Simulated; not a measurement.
# PrSe2, PBE: a self-consistent calculation at fixed positions

Program: an electronic-structure code (development build), plane waves with its own PAW datasets. The cell is a crystal's, with a point defect. It was generated, and needn't be a real material.

## Input

Lengths are in Å, energies in eV and positions fractional. Keys for the starting density, mixing and convergence are left out.

```yaml
crystal:
  lattice:
    - [4.317454, -0.078047, -0.033414]
    - [-2.226317, 3.57706, 0.035773]
    - [-2.237482, 1.255409, 7.115903]
  atoms:
    - { symbol: Pr, position: [0.982085, 0.972479, 0.997268] }
    - { symbol: Se, position: [0.26106, 0.721698, 0.783064] }
    - { symbol: Se, position: [0.740159, 0.261361, 0.226323] }
kpoints:
  mp_grid: { grid: [5, 5, 3], shift: [0.0, 0.0, 0.5] }
magnetization:
  spin_polarized: false
scf:
  occupations: { method: fermi_dirac }
  lower_state_search: "off"
hamiltonian:
  pseudopotentials: { kind: paw }
  xc: pbe
basis:
  ecutwfc: 420
```

## Result

- Free energy: -17876.6419 eV per cell, -5958.8806 eV per atom (its zero depends on the PAW datasets)
- Energy extrapolated to zero smearing: -17876.4833 eV per cell
- Valence electrons: 45
- k-points at the start of the run: 38
- Spin: not polarised

Electrons near each atom are the smooth valence density's integral over a sphere (radii in Å: Pr 1.40, Se 1.40). The spheres may overlap, only waves up to 11 Å⁻¹ are summed, and the values aren't ionic charges.

| Atom | Electrons |
|---|---|
| Pr 1 | 10.39 |
| Se 2 | 15.00 |
| Se 3 | 14.96 |

Long-wave Fourier components of the smooth valence density, as the integral over the cell of the density times exp(-iG·r), in electrons:

| h k l | d, Å | Re | Im |
|---|---|---|---|
| 0 0 1 | 7.092 | 16.0 | 0.02 |
| 1 -1 -1 | 3.701 | 7.37 | -0.55 |
| 1 0 0 | 3.568 | 5.15 | 0.78 |
| 0 0 2 | 3.546 | -15.5 | 1.56 |
| 1 -1 0 | 3.512 | -16.7 | 0.93 |
| 0 1 0 | 3.482 | 3.51 | 1.01 |
| 1 0 -1 | 3.439 | -16.9 | 0.04 |
| 0 1 1 | 3.366 | -17.0 | 0.68 |
| 1 -1 -2 | 3.090 | 27.7 | -0.51 |
| 1 0 1 | 2.984 | 26.5 | 0.01 |
| 0 1 -1 | 2.931 | 25.7 | 2.51 |
| 1 -1 1 | 2.786 | -2.62 | 0.43 |
| 1 0 -2 | 2.770 | -1.12 | 0.07 |
| 0 1 2 | 2.733 | -0.08 | 1.04 |

This state isn't known to be the ground state. Spin polarisation was switched off, and a magnetic state may lie much lower.
